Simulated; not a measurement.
# Au2YbSi2, PBEsol: a self-consistent calculation at fixed positions

Program: an electronic-structure code (development build), plane waves with its own PAW datasets. The cell is strained, with displaced atoms. It was generated, and needn't be a real material.

## Input

Lengths are in Å, energies in eV and positions fractional. Keys for the starting density, mixing and convergence are left out.

```yaml
crystal:
  lattice:
    - [0.002502, 4.377539, -0.003334]
    - [4.367397, 0.002502, -0.000161]
    - [2.185138, 2.193928, -5.132599]
  atoms:
    - { symbol: Au, position: [0.757536, 0.267789, 0.488603] }
    - { symbol: Au, position: [0.244888, 0.733527, 0.497505] }
    - { symbol: Yb, position: [0.000616, 0.99877, 0.009882] }
    - { symbol: Si, position: [0.400906, 0.393273, 0.220153] }
    - { symbol: Si, position: [0.60751, 0.589096, 0.765279] }
kpoints:
  mp_grid: { grid: [5, 5, 4], shift: [0.5, 0.0, 0.0] }
magnetization:
  spin_polarized: false
scf:
  occupations: { method: fermi_dirac, width: 0.0128 }
  lower_state_search: "off"
hamiltonian:
  pseudopotentials: { kind: paw }
  xc: pbesol
basis:
  ecutwfc: 420
```

## Result

- Free energy: -40936.2929 eV per cell, -8187.2586 eV per atom (its zero depends on the PAW datasets)
- Energy extrapolated to zero smearing: -40936.2920 eV per cell
- Valence electrons: 70
- k-points at the start of the run: 51
- Spin: not polarised

Electrons near each atom are the smooth valence density's integral over a sphere (radii in Å: Au 1.40, Yb 1.40, Si 1.40). The spheres may overlap, only waves up to 11 Å⁻¹ are summed, and the values aren't ionic charges.

| Atom | Electrons |
|---|---|
| Au 1 | 17.98 |
| Au 2 | 17.96 |
| Yb 3 | 21.96 |
| Si 4 | 3.46 |
| Si 5 | 3.47 |

Long-wave Fourier components of the smooth valence density, as its integral over the cell times exp(-iG·r), in electrons:

| h k l | d, Å | Re | Im |
|---|---|---|---|
| 0 0 1 | 5.131 | -10.5 | -2.64 |
| 1 0 1 | 4.029 | 15.8 | -1.32 |
| 1 0 0 | 4.024 | 17.0 | 0.00 |
| 0 1 1 | 4.019 | 18.5 | -1.22 |
| 0 1 0 | 4.019 | 12.7 | -0.02 |
| 1 1 1 | 3.094 | -4.93 | -1.56 |
| 1 -1 0 | 3.090 | -5.00 | -0.31 |
| 1 0 2 | 2.697 | 15.7 | -1.95 |
| 1 0 -1 | 2.693 | 14.5 | 0.93 |
| 0 1 2 | 2.693 | 15.0 | -1.76 |
| 0 1 -1 | 2.693 | 18.7 | 0.94 |
| 1 1 2 | 2.651 | 35.6 | -0.28 |
| 1 -1 1 | 2.648 | 35.9 | -0.29 |
| 1 1 0 | 2.648 | 36.0 | -0.17 |

This state isn't known to be the ground state.
